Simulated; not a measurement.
# Pd2Eu, r2SCAN +U: a self-consistent calculation at fixed positions

Program: an electronic-structure code (development build), plane waves with its own PAW datasets. The cell is strained, with displaced atoms. It was generated, and needn't be a real material.

## Input

Lengths are in Å, energies in eV and positions fractional. Keys for the starting density, mixing and convergence are left out.

```yaml
crystal:
  lattice:
    - [-0.067604, 4.171128, -0.086114]
    - [4.01363, -0.067604, -0.030219]
    - [2.008219, 2.152087, -5.052257]
  atoms:
    - { symbol: Pd, position: [0.83143, 0.313453, 0.45055] }
    - { symbol: Pd, position: [0.394381, 0.788645, 0.467365] }
    - { symbol: Eu, position: [0.035149, 0.983601, 0.985865] }
kpoints:
  mp_grid: { grid: [5, 5, 4], shift: [0.0, 0.0, 0.0] }
magnetization:
  spin_polarized: true
scf:
  occupations: { method: methfessel_paxton, width: 0.0148 }
hamiltonian:
  pseudopotentials: { kind: paw }
  xc: r2scan
  hubbard:
    projectors: all-electron-ortho-atomic
    sites:
      - { species: Eu, l: f, u_eff: 5.15 }
      - { species: Pd, l: d, u_eff: 1.3 }
basis:
  ecutwfc: 500
```

## Result

- Free energy: -22751.4406 eV per cell, -7583.8135 eV per atom (its zero depends on the PAW datasets)
- Energy extrapolated to zero smearing: -22751.4406 eV per cell
- Valence electrons: 53
- k-points at the start of the run: 51
- Spin: collinear
- Total spin moment of the cell: about 7.2 μB

Electrons near each atom are the smooth valence density's integral over a sphere (radii in Å: Pd 1.40, Eu 1.40). The spheres may overlap, only waves up to 11 Å⁻¹ are summed, and the values aren't ionic charges. The spin moments are the program's own, from other spheres that don't overlap.

| Atom | Electrons | Spin moment, μB |
|---|---|---|
| Pd 1 | 17.22 | -0.06 |
| Pd 2 | 17.22 | -0.06 |
| Eu 3 | 14.84 | 6.93 |

Long-wave Fourier components of the smooth valence density, as its integral over the cell times exp(-iG·r), in electrons:

| h k l | d, Å | Re | Im |
|---|---|---|---|
| 0 0 1 | 4.990 | -16.4 | -6.68 |
| 1 0 1 | 3.903 | 17.9 | -4.57 |
| 1 0 0 | 3.790 | 7.25 | 0.96 |
| 0 1 1 | 3.743 | 12.0 | 2.15 |
| 0 1 0 | 3.702 | 9.36 | 1.84 |
| 1 -1 0 | 2.940 | -11.3 | 5.31 |
| 1 1 1 | 2.843 | -6.35 | 15.1 |
| 1 0 2 | 2.654 | 2.60 | 0.82 |
| 0 1 2 | 2.581 | 8.75 | 2.47 |
| 1 -1 1 | 2.553 | 27.2 | -4.43 |
| 1 0 -1 | 2.549 | 9.64 | -5.00 |
| 0 1 -1 | 2.542 | 10.6 | -1.36 |
| 1 -1 -1 | 2.514 | 23.1 | -15.0 |
| 1 1 2 | 2.513 | 25.2 | -9.00 |

This state isn't known to be the ground state.
